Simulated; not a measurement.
# Mo3S4, r2SCAN: a self-consistent calculation at fixed positions

Program: an electronic-structure code (development build), plane waves with its own PAW datasets. The cell is a known structure type with other elements put in, at an estimated volume. It was generated, and needn't be a real material.

## Input

Lengths are in Å, energies in eV and positions fractional. Keys for the starting density, mixing and convergence are left out.

```yaml
crystal:
  lattice:
    - [0.0, 3.56169861, 0.0]
    - [5.91607698, 0.0, 0.0]
    - [-2.80475433, 1.7808493, -5.85381005]
  atoms:
    - { symbol: Mo, position: [0.0, 0.0, 0.0] }
    - { symbol: Mo, position: [0.263, 0.725, 0.474] }
    - { symbol: Mo, position: [0.737, 0.275, 0.526] }
    - { symbol: S, position: [0.3635, 0.9915, 0.273] }
    - { symbol: S, position: [0.6365, 0.0085, 0.727] }
    - { symbol: S, position: [0.876, 0.444, 0.248] }
    - { symbol: S, position: [0.124, 0.556, 0.752] }
kpoints:
  mp_grid: { grid: [5, 4, 3], shift: [0.5, 0.5, 0.0] }
magnetization:
  spin_polarized: false
scf:
  occupations: { method: fermi_dirac }
  lower_state_search: "off"
hamiltonian:
  pseudopotentials: { kind: paw }
  xc: r2scan
basis:
  ecutwfc: 500
```

## Result

- Free energy: -18529.4313 eV per cell, -2647.0616 eV per atom (its zero depends on the PAW datasets)
- Energy extrapolated to zero smearing: -18529.3287 eV per cell
- Valence electrons: 66
- k-points at the start of the run: 30
- Spin: not polarised

Electrons near each atom are the smooth valence density's integral over a sphere (radii in Å: Mo 1.40, S 1.32). The spheres may overlap, only waves up to 11 Å⁻¹ are summed, and the values aren't ionic charges.

| Atom | Electrons |
|---|---|
| Mo 1 | 12.68 |
| Mo 2 | 12.73 |
| Mo 3 | 12.73 |
| S 4 | 5.63 |
| S 5 | 5.63 |
| S 6 | 5.61 |
| S 7 | 5.61 |

Long-wave Fourier components of the smooth valence density, as its integral over the cell times exp(-iG·r), in electrons:

| h k l | d, Å | Re | Im |
|---|---|---|---|
| 0 0 1 | 5.854 | -12.6 | 0.00 |
| 0 1 0 | 5.335 | 8.24 | 0.00 |
| 0 1 -1 | 5.224 | 12.3 | 0.00 |
| 1 0 0 | 3.408 | 7.59 | 0.00 |
| 1 0 1 | 3.408 | 7.60 | 0.00 |
| 0 1 1 | 3.297 | 11.0 | 0.00 |
| 0 1 -2 | 3.219 | 11.0 | 0.00 |
| 1 1 0 | 3.051 | 17.9 | 0.00 |
| 1 -1 1 | 3.051 | 17.9 | 0.00 |
| 0 2 -1 | 2.957 | 17.9 | 0.00 |
| 0 0 2 | 2.927 | 11.9 | 0.00 |
| 1 1 1 | 2.721 | -13.4 | 0.00 |
| 1 -1 0 | 2.721 | -13.4 | 0.00 |
| 1 1 -1 | 2.691 | 0.74 | 0.00 |

This state isn't known to be the ground state.
